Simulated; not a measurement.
# K2H8B2, PBEsol: a self-consistent calculation at fixed positions

Program: an electronic-structure code (development build), plane waves with its own PAW datasets. The cell is a slab in vacuum. It was generated, and needn't be a real material.

## Input

Lengths are in Å, energies in eV and positions fractional. Keys for the starting density, mixing and convergence are left out.

```yaml
crystal:
  lattice:
    - [4.610223, 0.0, 0.0]
    - [0.178866, -6.533114, 0.0]
    - [0.0, 0.0, 12.623397]
  atoms:
    - { symbol: K, position: [0.717051, 0.243616, 0.21496] }
    - { symbol: K, position: [0.257021, 0.738164, 0.030833] }
    - { symbol: H, position: [0.31751, 0.109794, 0.313663] }
    - { symbol: H, position: [0.974218, 0.61393, 0.22167] }
    - { symbol: H, position: [0.273889, 0.145344, 0.11753] }
    - { symbol: H, position: [0.571579, 0.632388, 0.203285] }
    - { symbol: H, position: [0.769939, 0.819272, 0.299064] }
    - { symbol: H, position: [0.433388, 0.346197, 0.044277] }
    - { symbol: H, position: [0.737167, 0.848265, 0.151339] }
    - { symbol: H, position: [0.045314, 0.350446, 0.023753] }
    - { symbol: B, position: [0.787805, 0.703741, 0.219994] }
    - { symbol: B, position: [0.266059, 0.228246, 0.041566] }
kpoints:
  mp_grid: { grid: [4, 3, 1], shift: [0.0, 0.0, 0.0] }
magnetization:
  spin_polarized: false
scf:
  occupations: { method: fermi_dirac }
  lower_state_search: "off"
hamiltonian:
  pseudopotentials: { kind: paw }
  xc: pbesol
basis:
  ecutwfc: 420
```

## Result

- Free energy: -3459.8466 eV per cell, -288.3206 eV per atom (its zero depends on the PAW datasets)
- Energy extrapolated to zero smearing: -3459.7775 eV per cell
- Valence electrons: 32
- k-points at the start of the run: 7
- Spin: not polarised

Electrons near each atom are the smooth valence density's integral over a sphere (radii in Å: K 1.40, H 0.66, B 1.15). The spheres may overlap, only waves up to 11 Å⁻¹ are summed, and the values aren't ionic charges.

| Atom | Electrons |
|---|---|
| K 1 | 7.84 |
| K 2 | 7.80 |
| H 3 | 0.50 |
| H 4 | 0.92 |
| H 5 | 0.85 |
| H 6 | 0.84 |
| H 7 | 0.73 |
| H 8 | 0.87 |
| H 9 | 0.72 |
| H 10 | 0.71 |
| B 11 | 3.76 |
| B 12 | 3.32 |

Long-wave Fourier components of the smooth valence density, as its integral over the cell times exp(-iG·r), in electrons:

| h k l | d, Å | Re | Im |
|---|---|---|---|
| 0 0 1 | 12.623 | 16.4 | -19.5 |
| 0 1 0 | 6.533 | -0.79 | -0.04 |
| 0 0 2 | 6.312 | -1.78 | -10.6 |
| 0 1 1 | 5.802 | -3.87 | 2.32 |
| 0 1 -1 | 5.802 | 1.21 | 2.19 |
| 1 0 0 | 4.609 | -1.68 | -0.06 |
| 0 1 2 | 4.539 | -1.18 | 6.17 |
| 0 1 -2 | 4.539 | 0.09 | 4.50 |
| 1 0 1 | 4.329 | 6.37 | -5.68 |
| 1 0 -1 | 4.329 | -7.72 | -8.27 |
| 0 0 3 | 4.208 | 2.08 | 1.97 |
| 1 1 0 | 3.815 | 4.33 | 1.55 |
| 1 0 2 | 3.722 | 0.60 | -14.6 |
| 1 0 -2 | 3.722 | 0.29 | -16.2 |

This state isn't known to be the ground state.
